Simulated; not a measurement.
# Ta2Ga6, PBE: a self-consistent calculation at fixed positions

Program: an electronic-structure code (development build), plane waves with its own PAW datasets. The cell is disordered. It was generated, and needn't be a real material.

## Input

Lengths are in Å, energies in eV and positions fractional. Keys for the starting density, mixing and convergence are left out.

```yaml
crystal:
  lattice:
    - [5.250475, 0.524362, 0.389337]
    - [0.78389, 4.498311, 0.256109]
    - [-0.262047, -0.597703, 5.602234]
  atoms:
    - { symbol: Ta, position: [0.696723, 0.397148, 0.553279] }
    - { symbol: Ta, position: [0.452632, 0.659324, 0.109045] }
    - { symbol: Ga, position: [0.441032, 0.967229, 0.538683] }
    - { symbol: Ga, position: [0.206194, 0.635335, 0.705643] }
    - { symbol: Ga, position: [0.164266, 0.363947, 0.343207] }
    - { symbol: Ga, position: [0.941097, 0.652883, 0.038464] }
    - { symbol: Ga, position: [0.099029, 0.1671, 0.829994] }
    - { symbol: Ga, position: [0.03405, 0.908729, 0.382348] }
kpoints:
  mp_grid: { grid: [4, 4, 3], shift: [0.0, 0.5, 0.5] }
magnetization:
  spin_polarized: false
scf:
  occupations: { method: fermi_dirac }
  lower_state_search: "off"
hamiltonian:
  pseudopotentials: { kind: paw }
  xc: pbe
basis:
  ecutwfc: 420
```

## Result

- Free energy: -42555.7821 eV per cell, -5319.4728 eV per atom (its zero depends on the PAW datasets)
- Energy extrapolated to zero smearing: -42555.7050 eV per cell
- Valence electrons: 104
- k-points at the start of the run: 24
- Spin: not polarised

Electrons near each atom are the smooth valence density's integral over a sphere (radii in Å: Ta 1.40, Ga 1.40). The spheres may overlap, only waves up to 11 Å⁻¹ are summed, and the values aren't ionic charges.

| Atom | Electrons |
|---|---|
| Ta 1 | 11.29 |
| Ta 2 | 11.20 |
| Ga 3 | 12.68 |
| Ga 4 | 12.85 |
| Ga 5 | 12.72 |
| Ga 6 | 12.63 |
| Ga 7 | 12.42 |
| Ga 8 | 12.77 |

Long-wave Fourier components of the smooth valence density, as its integral over the cell times exp(-iG·r), in electrons:

| h k l | d, Å | Re | Im |
|---|---|---|---|
| 0 0 1 | 5.628 | -14.3 | 0.58 |
| 1 0 0 | 5.089 | 16.0 | -22.8 |
| 0 1 0 | 4.392 | -7.75 | 9.70 |
| 1 1 0 | 3.892 | 0.43 | -6.18 |
| 1 0 1 | 3.839 | 11.5 | 2.51 |
| 1 0 -1 | 3.714 | 4.30 | 5.84 |
| 0 1 -1 | 3.574 | -15.7 | 7.32 |
| 0 1 1 | 3.361 | -5.83 | 11.1 |
| 1 1 -1 | 3.248 | -9.77 | -4.07 |
| 1 1 1 | 3.156 | 0.49 | 4.57 |
| 1 -1 0 | 2.950 | -2.08 | -0.25 |
| 0 0 2 | 2.814 | 6.67 | 1.83 |
| 1 -1 1 | 2.682 | 8.45 | -6.70 |
| 1 -1 -1 | 2.549 | 9.04 | 12.3 |

This state isn't known to be the ground state.
